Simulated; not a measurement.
# AsO3La, PBEsol: a self-consistent calculation at fixed positions

Program: an electronic-structure code (development build), plane waves with its own PAW datasets. The cell is a known structure type with other elements put in, at an estimated volume. It was generated, and needn't be a real material.

## Input

Lengths are in Å, energies in eV and positions fractional. Keys for the starting density, mixing and convergence are left out.

```yaml
crystal:
  lattice:
    - [4.023545, 0.0, 0.0]
    - [0.0, 4.023545, 0.0]
    - [0.0, 0.0, 4.023545]
  atoms:
    - { symbol: As, position: [0.5, 0.5, 0.5] }
    - { symbol: O, position: [0.5, 0.5, 0.0] }
    - { symbol: O, position: [0.0, 0.5, 0.5] }
    - { symbol: O, position: [0.5, 0.0, 0.5] }
    - { symbol: La, position: [0.0, 0.0, 0.0] }
kpoints:
  mp_grid: { grid: [5, 5, 5], shift: [0.5, 0.5, 0.5] }
magnetization:
  spin_polarized: false
scf:
  occupations: { method: fermi_dirac }
  lower_state_search: "off"
hamiltonian:
  pseudopotentials: { kind: paw }
  xc: pbesol
basis:
  ecutwfc: 420
```

## Result

- Free energy: -12659.2128 eV per cell, -2531.8426 eV per atom (its zero depends on the PAW datasets)
- Energy extrapolated to zero smearing: -12659.1849 eV per cell
- Valence electrons: 44
- k-points at the start of the run: 10
- Spin: not polarised

Electrons near each atom are the smooth valence density's integral over a sphere (radii in Å: As 1.40, O 0.95, La 1.40). The spheres may overlap, only waves up to 11 Å⁻¹ are summed, and the values aren't ionic charges.

| Atom | Electrons |
|---|---|
| As 1 | 14.72 |
| O 2 | 5.67 |
| O 3 | 5.67 |
| O 4 | 5.67 |
| La 5 | 8.05 |

Long-wave Fourier components of the smooth valence density, as its integral over the cell times exp(-iG·r), in electrons:

| h k l | d, Å | Re | Im |
|---|---|---|---|
| 0 0 1 | 4.024 | -10.8 | 0.00 |
| 0 1 0 | 4.024 | -10.8 | 0.00 |
| 1 0 0 | 4.024 | -10.8 | 0.00 |
| 0 1 1 | 2.845 | 8.89 | 0.00 |
| 0 1 -1 | 2.845 | 8.89 | 0.00 |
| 1 0 1 | 2.845 | 8.89 | 0.00 |
| 1 0 -1 | 2.845 | 8.89 | 0.00 |
| 1 1 0 | 2.845 | 8.89 | 0.00 |
| 1 -1 0 | 2.845 | 8.89 | 0.00 |
| 1 1 1 | 2.323 | 4.93 | 0.00 |
| 1 1 -1 | 2.323 | 4.93 | 0.00 |
| 1 -1 1 | 2.323 | 4.93 | 0.00 |
| 1 -1 -1 | 2.323 | 4.93 | 0.00 |
| 0 0 2 | 2.012 | 17.8 | 0.00 |

This state isn't known to be the ground state.
